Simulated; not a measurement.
# Ni2Ga2Si2, PBE: a self-consistent calculation at fixed positions

Program: an electronic-structure code (development build), plane waves with its own PAW datasets. The cell is a known structure type with other elements put in, then strained and with its atoms displaced. It was generated, and needn't be a real material.

## Input

Lengths are in Å, energies in eV and positions fractional. Keys for the starting density, mixing and convergence are left out.

```yaml
crystal:
  lattice:
    - [3.176125, -0.003775, -0.001304]
    - [-0.003775, 3.180033, -0.003531]
    - [-0.003287, -0.008902, 7.979408]
  atoms:
    - { symbol: Ni, position: [0.757205, 0.774701, 0.738701] }
    - { symbol: Ni, position: [0.237046, 0.216138, 0.252202] }
    - { symbol: Ga, position: [0.208672, 0.19644, 0.924929] }
    - { symbol: Ga, position: [0.674484, 0.753801, 0.082827] }
    - { symbol: Si, position: [0.772124, 0.816372, 0.420792] }
    - { symbol: Si, position: [0.266348, 0.238435, 0.570247] }
kpoints:
  mp_grid: { grid: [6, 6, 3], shift: [0.0, 0.0, 0.5] }
magnetization:
  spin_polarized: false
scf:
  occupations: { method: fermi_dirac }
  lower_state_search: "off"
hamiltonian:
  pseudopotentials: { kind: paw }
  xc: pbe
basis:
  ecutwfc: 420
```

## Result

- Free energy: -20516.8413 eV per cell, -3419.4736 eV per atom (its zero depends on the PAW datasets)
- Energy extrapolated to zero smearing: -20516.7803 eV per cell
- Valence electrons: 70
- k-points at the start of the run: 56
- Spin: not polarised

Electrons near each atom are the smooth valence density's integral over a sphere (radii in Å: Ni 1.38, Ga 1.40, Si 1.40). The spheres may overlap, only waves up to 11 Å⁻¹ are summed, and the values aren't ionic charges.

| Atom | Electrons |
|---|---|
| Ni 1 | 17.68 |
| Ni 2 | 17.84 |
| Ga 3 | 12.34 |
| Ga 4 | 12.38 |
| Si 5 | 3.61 |
| Si 6 | 3.56 |

Long-wave Fourier components of the smooth valence density, as its integral over the cell times exp(-iG·r), in electrons:

| h k l | d, Å | Re | Im |
|---|---|---|---|
| 0 0 1 | 7.979 | 14.0 | -0.73 |
| 0 0 2 | 3.990 | -16.7 | -2.16 |
| 0 1 0 | 3.180 | 9.14 | 0.57 |
| 1 0 0 | 3.176 | -0.06 | -0.70 |
| 0 1 -1 | 2.956 | 19.6 | -0.72 |
| 0 1 1 | 2.952 | -15.2 | -0.12 |
| 1 0 -1 | 2.952 | 16.5 | -4.05 |
| 1 0 1 | 2.950 | -19.8 | 0.95 |
| 0 0 3 | 2.660 | 4.37 | 0.15 |
| 0 1 -2 | 2.489 | -17.1 | -2.44 |
| 1 0 -2 | 2.486 | -16.0 | -5.85 |
| 0 1 2 | 2.484 | 11.8 | 1.47 |
| 1 0 2 | 2.484 | 11.6 | 4.04 |
| 1 -1 0 | 2.250 | 37.4 | 2.80 |

This state isn't known to be the ground state.
